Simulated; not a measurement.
# B4Er2C4, r2SCAN: a self-consistent calculation at fixed positions

Program: an electronic-structure code (development build), plane waves with its own PAW datasets. The cell matches entry 1526169 of the Crystallography Open Database, at 1.044 times its volume per atom.

## Input

Lengths are in Å, energies in eV and positions fractional. Keys for the starting density, mixing and convergence are left out.

```yaml
crystal:
  lattice:
    - [5.409322, 0.0, 0.0]
    - [0.0, 5.409322, 0.0]
    - [0.0, 0.0, 3.556749]
  atoms:
    - { symbol: B, position: [0.3624, 0.8624, 0.5] }
    - { symbol: B, position: [0.1376, 0.3624, 0.5] }
    - { symbol: B, position: [0.6376, 0.1376, 0.5] }
    - { symbol: B, position: [0.8624, 0.6376, 0.5] }
    - { symbol: Er, position: [0.0, 0.0, 0.0] }
    - { symbol: Er, position: [0.5, 0.5, 0.0] }
    - { symbol: C, position: [0.1619, 0.6619, 0.5] }
    - { symbol: C, position: [0.3381, 0.1619, 0.5] }
    - { symbol: C, position: [0.8381, 0.3381, 0.5] }
    - { symbol: C, position: [0.6619, 0.8381, 0.5] }
kpoints:
  mp_grid: { grid: [4, 4, 5], shift: [0.0, 0.0, 0.5] }
magnetization:
  spin_polarized: false
scf:
  occupations: { method: fermi_dirac }
  lower_state_search: standard
hamiltonian:
  pseudopotentials: { kind: paw }
  xc: r2scan
basis:
  ecutwfc: 500
```

## Result

- Free energy: -25831.4972 eV per cell, -2583.1497 eV per atom (its zero depends on the PAW datasets)
- Energy extrapolated to zero smearing: -25831.1400 eV per cell
- Valence electrons: 72
- k-points at the start of the run: 42 (the crystal's symmetry wasn't imposed)
- Spin: not polarised

Electrons near each atom are the smooth valence density's integral over a sphere (radii in Å: B 1.15, Er 1.40, C 1.06). The spheres may overlap, only waves up to 11 Å⁻¹ are summed, and the values aren't ionic charges.

| Atom | Electrons |
|---|---|
| B 1 | 3.72 |
| B 2 | 3.72 |
| B 3 | 3.72 |
| B 4 | 3.72 |
| Er 5 | 20.06 |
| Er 6 | 20.06 |
| C 7 | 4.29 |
| C 8 | 4.29 |
| C 9 | 4.29 |
| C 10 | 4.29 |

Long-wave Fourier components of the smooth valence density, as its integral over the cell times exp(-iG·r), in electrons:

| h k l | d, Å | Re | Im |
|---|---|---|---|
| 1 1 0 | 3.825 | 26.9 | 0.00 |
| 1 -1 0 | 3.825 | 26.9 | 0.00 |
| 0 0 1 | 3.557 | 14.0 | 0.00 |
| 0 2 0 | 2.705 | 22.2 | 0.00 |
| 2 0 0 | 2.705 | 22.2 | 0.00 |
| 1 1 1 | 2.605 | 30.4 | 0.00 |
| 1 1 -1 | 2.605 | 30.4 | 0.00 |
| 1 -1 1 | 2.605 | 30.4 | 0.00 |
| 1 -1 -1 | 2.605 | 30.4 | 0.00 |
| 1 2 0 | 2.419 | -2.95 | 0.00 |
| 1 -2 0 | 2.419 | 2.95 | 0.00 |
| 2 1 0 | 2.419 | 2.95 | 0.00 |
| 2 -1 0 | 2.419 | -2.95 | 0.00 |
| 0 2 1 | 2.153 | 25.5 | 0.00 |

This state isn't known to be the ground state.
